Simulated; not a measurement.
# SeAs, PBE: a self-consistent calculation at fixed positions

Program: an electronic-structure code (development build), plane waves with its own PAW datasets. The cell is a known structure type with other elements put in, at an estimated volume. It was generated, and needn't be a real material.

## Input

Lengths are in Å, energies in eV and positions fractional. Keys for the starting density, mixing and convergence are left out.

```yaml
crystal:
  lattice:
    - [0.0, 2.764886, 2.764886]
    - [2.764886, 0.0, 2.764886]
    - [2.764886, 2.764886, 0.0]
  atoms:
    - { symbol: Se, position: [0.5, 0.5, 0.5] }
    - { symbol: As, position: [0.0, 0.0, 0.0] }
kpoints:
  mp_grid: { grid: [6, 6, 6], shift: [0.0, 0.0, 0.0] }
magnetization:
  spin_polarized: false
scf:
  occupations: { method: fermi_dirac }
  lower_state_search: "off"
hamiltonian:
  pseudopotentials: { kind: paw }
  xc: pbe
basis:
  ecutwfc: 420
```

## Result

- Free energy: -10324.9834 eV per cell, -5162.4917 eV per atom (its zero depends on the PAW datasets)
- Energy extrapolated to zero smearing: -10324.9630 eV per cell
- Valence electrons: 31
- k-points at the start of the run: 16
- Spin: not polarised

Electrons near each atom are the smooth valence density's integral over a sphere (radii in Å: Se 1.40, As 1.40). The spheres may overlap, only waves up to 11 Å⁻¹ are summed, and the values aren't ionic charges.

| Atom | Electrons |
|---|---|
| Se 1 | 14.89 |
| As 2 | 13.79 |

Long-wave Fourier components of the smooth valence density, as its integral over the cell times exp(-iG·r), in electrons:

| h k l | d, Å | Re | Im |
|---|---|---|---|
| 0 0 1 | 3.193 | -0.87 | 0.00 |
| 0 1 0 | 3.193 | -0.87 | 0.00 |
| 1 0 0 | 3.193 | -0.87 | 0.00 |
| 1 1 1 | 3.193 | -0.87 | 0.00 |
| 0 1 1 | 2.765 | 19.7 | 0.00 |
| 1 0 1 | 2.765 | 19.7 | 0.00 |
| 1 1 0 | 2.765 | 19.7 | 0.00 |
| 1 2 1 | 1.955 | 14.6 | 0.00 |
| 2 1 1 | 1.955 | 14.6 | 0.00 |
| 0 1 -1 | 1.955 | 14.6 | 0.00 |
| 1 0 -1 | 1.955 | 14.6 | 0.00 |
| 1 1 2 | 1.955 | 14.6 | 0.00 |
| 1 -1 0 | 1.955 | 14.6 | 0.00 |
| 0 1 2 | 1.667 | -0.54 | 0.00 |

This state isn't known to be the ground state.
